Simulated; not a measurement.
# Co2Cr4Te8, PBEsol: a self-consistent calculation at fixed positions

Program: an electronic-structure code (development build), plane waves with its own PAW datasets. The cell is a known structure type with other elements put in, then strained and with its atoms displaced. It was generated, and needn't be a real material.

## Input

Lengths are in Å, energies in eV and positions fractional. Keys for the starting density, mixing and convergence are left out.

```yaml
crystal:
  lattice:
    - [-0.221904, 5.676357, 5.284652]
    - [5.477512, 0.056134, 5.006613]
    - [5.740888, 5.661694, -0.207241]
  atoms:
    - { symbol: Co, position: [0.150193, 0.148597, 0.119595] }
    - { symbol: Co, position: [0.890072, 0.871811, 0.871133] }
    - { symbol: Cr, position: [0.484135, 0.531951, 0.480256] }
    - { symbol: Cr, position: [0.008367, 0.499817, 0.502499] }
    - { symbol: Cr, position: [0.490091, 0.510909, 0.004611] }
    - { symbol: Cr, position: [0.519556, 0.972133, 0.482326] }
    - { symbol: Te, position: [0.26244, 0.253717, 0.278729] }
    - { symbol: Te, position: [0.278366, 0.770603, 0.723027] }
    - { symbol: Te, position: [0.235416, 0.26761, 0.718863] }
    - { symbol: Te, position: [0.738742, 0.264474, 0.731806] }
    - { symbol: Te, position: [0.717991, 0.254541, 0.273144] }
    - { symbol: Te, position: [0.732828, 0.738571, 0.75347] }
    - { symbol: Te, position: [0.278856, 0.727118, 0.267694] }
    - { symbol: Te, position: [0.789487, 0.7367, 0.291382] }
kpoints:
  mp_grid: { grid: [3, 3, 3], shift: [0.5, 0.5, 0.0] }
magnetization:
  spin_polarized: false
scf:
  occupations: { method: fermi_dirac }
  lower_state_search: "off"
hamiltonian:
  pseudopotentials: { kind: paw }
  xc: pbesol
basis:
  ecutwfc: 420
```

## Result

- Free energy: -78789.2875 eV per cell, -5627.8062 eV per atom (its zero depends on the PAW datasets)
- Energy extrapolated to zero smearing: -78788.8232 eV per cell
- Valence electrons: 218
- k-points at the start of the run: 14
- Spin: not polarised

Electrons near each atom are the smooth valence density's integral over a sphere (radii in Å: Co 1.39, Cr 1.40, Te 1.40). The spheres may overlap, only waves up to 11 Å⁻¹ are summed, and the values aren't ionic charges.

| Atom | Electrons |
|---|---|
| Co 1 | 16.47 |
| Co 2 | 16.52 |
| Cr 3 | 13.44 |
| Cr 4 | 13.60 |
| Cr 5 | 13.32 |
| Cr 6 | 13.68 |
| Te 7 | 14.28 |
| Te 8 | 14.26 |
| Te 9 | 14.15 |
| Te 10 | 14.13 |
| Te 11 | 14.13 |
| Te 12 | 14.20 |
| Te 13 | 14.29 |
| Te 14 | 14.25 |

Long-wave Fourier components of the smooth valence density, as its integral over the cell times exp(-iG·r), in electrons:

| h k l | d, Å | Re | Im |
|---|---|---|---|
| 1 0 0 | 6.581 | -10.4 | -4.15 |
| 0 0 1 | 6.553 | -18.8 | -2.11 |
| 1 1 1 | 6.226 | 13.8 | 2.99 |
| 0 1 0 | 6.142 | -10.6 | 4.01 |
| 0 1 1 | 5.703 | -1.67 | 0.05 |
| 1 0 1 | 5.641 | -2.11 | 4.70 |
| 1 1 0 | 5.234 | -3.87 | -1.73 |
| 1 0 -1 | 4.038 | 29.0 | -5.40 |
| 1 1 2 | 4.027 | -31.7 | -2.55 |
| 1 -1 0 | 3.994 | 28.3 | 4.87 |
| 2 1 1 | 3.863 | -25.0 | 11.1 |
| 0 1 -1 | 3.811 | 28.1 | -6.25 |
| 1 2 1 | 3.696 | -26.8 | 14.6 |
| 0 1 2 | 3.501 | -41.6 | 4.66 |

This state isn't known to be the ground state.
